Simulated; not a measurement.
# As3Cs3, r2SCAN: a self-consistent calculation at fixed positions

Program: an electronic-structure code (development build), plane waves with its own PAW datasets. The cell is a known structure type with other elements put in, at an estimated volume. It was generated, and needn't be a real material.

## Input

Lengths are in Å, energies in eV and positions fractional. Keys for the starting density, mixing and convergence are left out.

```yaml
crystal:
  lattice:
    - [4.762376, 0.0, 0.0]
    - [-2.381188, 4.124344, 0.0]
    - [0.0, 0.0, 10.913301]
  atoms:
    - { symbol: As, position: [0.33333, 0.33333, 0.0] }
    - { symbol: As, position: [0.66667, 0.0, 0.66667] }
    - { symbol: As, position: [0.0, 0.66667, 0.33333] }
    - { symbol: Cs, position: [0.33333, 0.33333, 0.5] }
    - { symbol: Cs, position: [0.66667, 0.0, 0.16667] }
    - { symbol: Cs, position: [0.0, 0.66667, 0.83333] }
kpoints:
  mp_grid: { grid: [5, 5, 2], shift: [0.0, 0.0, 0.5] }
magnetization:
  spin_polarized: false
scf:
  occupations: { method: fermi_dirac }
  lower_state_search: "off"
hamiltonian:
  pseudopotentials: { kind: paw }
  xc: r2scan
basis:
  ecutwfc: 500
```

## Result

- Free energy: -31647.4182 eV per cell, -5274.5697 eV per atom (its zero depends on the PAW datasets)
- Energy extrapolated to zero smearing: -31647.2275 eV per cell
- Valence electrons: 72
- k-points at the start of the run: 7
- Spin: not polarised

Electrons near each atom are the smooth valence density's integral over a sphere (radii in Å: As 1.40, Cs 1.40). The spheres may overlap, only waves up to 11 Å⁻¹ are summed, and the values aren't ionic charges.

| Atom | Electrons |
|---|---|
| As 1 | 13.81 |
| As 2 | 13.81 |
| As 3 | 13.81 |
| Cs 4 | 6.72 |
| Cs 5 | 6.72 |
| Cs 6 | 6.72 |

Long-wave Fourier components of the smooth valence density, as its integral over the cell times exp(-iG·r), in electrons:

| h k l | d, Å | Re | Im |
|---|---|---|---|
| 0 1 -1 | 3.858 | -10.7 | -18.6 |
| 1 0 1 | 3.858 | -10.7 | -18.6 |
| 1 -1 -1 | 3.858 | 21.4 | 0.00 |
| 0 0 3 | 3.638 | 21.4 | 0.00 |
| 0 1 2 | 3.290 | -21.3 | -36.9 |
| 1 0 -2 | 3.290 | -21.3 | -36.9 |
| 1 -1 2 | 3.290 | 42.6 | 0.00 |
| 2 -1 0 | 2.381 | -14.9 | -25.7 |
| 1 1 0 | 2.381 | -14.9 | 25.7 |
| 1 -2 0 | 2.381 | -14.9 | 25.7 |
| 0 1 -4 | 2.276 | -14.0 | -24.2 |
| 1 0 4 | 2.276 | -14.0 | -24.2 |
| 1 -1 -4 | 2.276 | 28.0 | 0.00 |
| 0 2 1 | 2.026 | -9.79 | 17.0 |

This state isn't known to be the ground state.
